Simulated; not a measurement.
# Si, PBE: a self-consistent calculation at fixed positions

Program: an electronic-structure code (development build), plane waves with its own PAW datasets. The system is an isolated atom, molecule or cluster in a periodic box.

## Input

Lengths are in Å, energies in eV and positions fractional. Keys for the starting density, mixing and convergence are left out.

```yaml
crystal:
  lattice:
    - [8.583272, 0.0, 0.0]
    - [0.0, 6.230159, 0.0]
    - [0.0, 0.0, 9.589058]
  atoms:
    - { symbol: Si, position: [0.517908, 0.556746, 0.240694] }
kpoints:
  mp_grid: { grid: [1, 1, 1], shift: [0.0, 0.0, 0.0] }
magnetization:
  spin_polarized: false
scf:
  occupations: { method: fermi_dirac }
  lower_state_search: "off"
hamiltonian:
  pseudopotentials: { kind: paw }
  xc: pbe
basis:
  ecutwfc: 420
```

## Result

- Free energy: -630.7367 eV per cell, -630.7367 eV per atom (its zero depends on the PAW datasets)
- Energy extrapolated to zero smearing: -630.5489 eV per cell
- Valence electrons: 4
- k-points at the start of the run: 1
- Spin: not polarised

Electrons near each atom are the smooth valence density's integral over a sphere (radii in Å: Si 1.40). The spheres may overlap, only waves up to 11 Å⁻¹ are summed, and the values aren't ionic charges.

| Atom | Electrons |
|---|---|
| Si 1 | 2.54 |

Long-wave Fourier components of the smooth valence density, as its integral over the cell times exp(-iG·r), in electrons:

| h k l | d, Å | Re | Im |
|---|---|---|---|
| 0 0 1 | 9.589 | 0.20 | -3.43 |
| 1 0 0 | 8.583 | -3.29 | 0.37 |
| 1 0 1 | 6.395 | 0.15 | 2.86 |
| 1 0 -1 | 6.395 | -0.49 | -2.82 |
| 0 1 0 | 6.230 | -2.73 | 1.02 |
| 0 1 1 | 5.224 | 0.74 | 2.41 |
| 0 1 -1 | 5.224 | -1.02 | -2.31 |
| 1 1 0 | 5.042 | 2.17 | -1.10 |
| 1 -1 0 | 5.042 | 2.36 | 0.59 |
| 0 0 2 | 4.795 | -2.20 | -0.26 |
| 1 1 1 | 4.463 | -0.84 | -1.94 |
| 1 1 -1 | 4.463 | 1.06 | 1.83 |
| 1 -1 1 | 4.463 | 0.63 | -2.02 |
| 1 -1 -1 | 4.463 | -0.39 | 2.08 |

This state isn't known to be the ground state.
